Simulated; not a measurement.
# O6CoReSr2Fe2Cr2Ge6, PBE: a self-consistent calculation at fixed positions

Program: an electronic-structure code (development build), plane waves with its own PAW datasets. The cell is a stack of two films. It was generated, and needn't be a real material.

## Input

Lengths are in Å, energies in eV and positions fractional. Keys for the starting density, mixing and convergence are left out.

```yaml
crystal:
  lattice:
    - [5.491382, 0.00141, -0.003233]
    - [0.001463, 5.688341, -0.001148]
    - [-0.005826, -0.001994, 9.88986]
  atoms:
    - { symbol: O, position: [0.365998, 0.762177, 0.102987] }
    - { symbol: O, position: [0.428151, 0.24894, 0.098467] }
    - { symbol: O, position: [0.902791, 0.181119, 0.098941] }
    - { symbol: O, position: [0.853338, 0.698316, 0.097071] }
    - { symbol: Co, position: [0.140816, 0.475247, 0.097017] }
    - { symbol: Re, position: [0.636416, 0.970167, 0.102742] }
    - { symbol: Sr, position: [0.137642, 0.972412, 0.309205] }
    - { symbol: Sr, position: [0.629748, 0.481699, 0.307916] }
    - { symbol: O, position: [0.645932, 0.976993, 0.297957] }
    - { symbol: O, position: [0.14017, 0.473164, 0.31516] }
    - { symbol: Fe, position: [0.338545, 0.657829, 0.863061] }
    - { symbol: Fe, position: [0.839271, 0.654685, 0.52165] }
    - { symbol: Cr, position: [0.58782, 0.161386, 0.693114] }
    - { symbol: Cr, position: [0.094305, 0.158472, 0.69608] }
    - { symbol: Ge, position: [0.851566, 0.449646, 0.789738] }
    - { symbol: Ge, position: [0.342613, 0.168414, 0.886631] }
    - { symbol: Ge, position: [0.841918, 0.873006, 0.790219] }
    - { symbol: Ge, position: [0.331321, 0.87682, 0.597139] }
    - { symbol: Ge, position: [0.838789, 0.159948, 0.5018] }
    - { symbol: Ge, position: [0.34075, 0.450014, 0.595006] }
kpoints:
  mp_grid: { grid: [4, 3, 2], shift: [0.0, 0.5, 0.0] }
magnetization:
  spin_polarized: false
scf:
  occupations: { method: fermi_dirac }
  lower_state_search: "off"
hamiltonian:
  pseudopotentials: { kind: paw }
  xc: pbe
basis:
  ecutwfc: 420
```

## Result

- Free energy: -67964.2079 eV per cell, -3398.2104 eV per atom (its zero depends on the PAW datasets)
- Energy extrapolated to zero smearing: -67963.8146 eV per cell
- Valence electrons: 232
- k-points at the start of the run: 14
- Spin: not polarised

Electrons near each atom are the smooth valence density's integral over a sphere (radii in Å: O 0.95, Co 1.39, Re 1.40, Sr 1.40, Fe 1.40, Cr 1.40, Ge 1.40). The spheres may overlap, only waves up to 11 Å⁻¹ are summed, and the values aren't ionic charges.

| Atom | Electrons |
|---|---|
| O 1 | 5.67 |
| O 2 | 5.67 |
| O 3 | 5.65 |
| O 4 | 5.62 |
| Co 5 | 16.56 |
| Re 6 | 14.35 |
| Sr 7 | 8.10 |
| Sr 8 | 8.14 |
| O 9 | 5.64 |
| O 10 | 5.47 |
| Fe 11 | 15.09 |
| Fe 12 | 15.22 |
| Cr 13 | 14.00 |
| Cr 14 | 14.08 |
| Ge 15 | 13.02 |
| Ge 16 | 12.97 |
| Ge 17 | 13.05 |
| Ge 18 | 13.16 |
| Ge 19 | 13.09 |
| Ge 20 | 13.06 |

Long-wave Fourier components of the smooth valence density, as its integral over the cell times exp(-iG·r), in electrons:

| h k l | d, Å | Re | Im |
|---|---|---|---|
| 0 0 1 | 9.890 | -0.06 | 29.6 |
| 0 1 0 | 5.688 | 1.63 | -7.93 |
| 1 0 0 | 5.491 | 1.98 | -2.89 |
| 0 0 2 | 4.945 | -9.32 | -33.6 |
| 0 1 -1 | 4.932 | -12.1 | -3.00 |
| 0 1 1 | 4.930 | 4.89 | 8.29 |
| 1 0 -1 | 4.803 | -14.6 | -13.4 |
| 1 0 1 | 4.798 | -2.78 | -19.2 |
| 1 1 0 | 3.952 | -16.0 | 15.6 |
| 1 -1 0 | 3.950 | -10.3 | 18.0 |
| 0 1 -2 | 3.733 | -0.86 | 13.3 |
| 0 1 2 | 3.731 | -17.6 | 4.53 |
| 1 0 -2 | 3.677 | 3.93 | -4.69 |
| 1 0 2 | 3.672 | -5.04 | -1.76 |

This state isn't known to be the ground state.
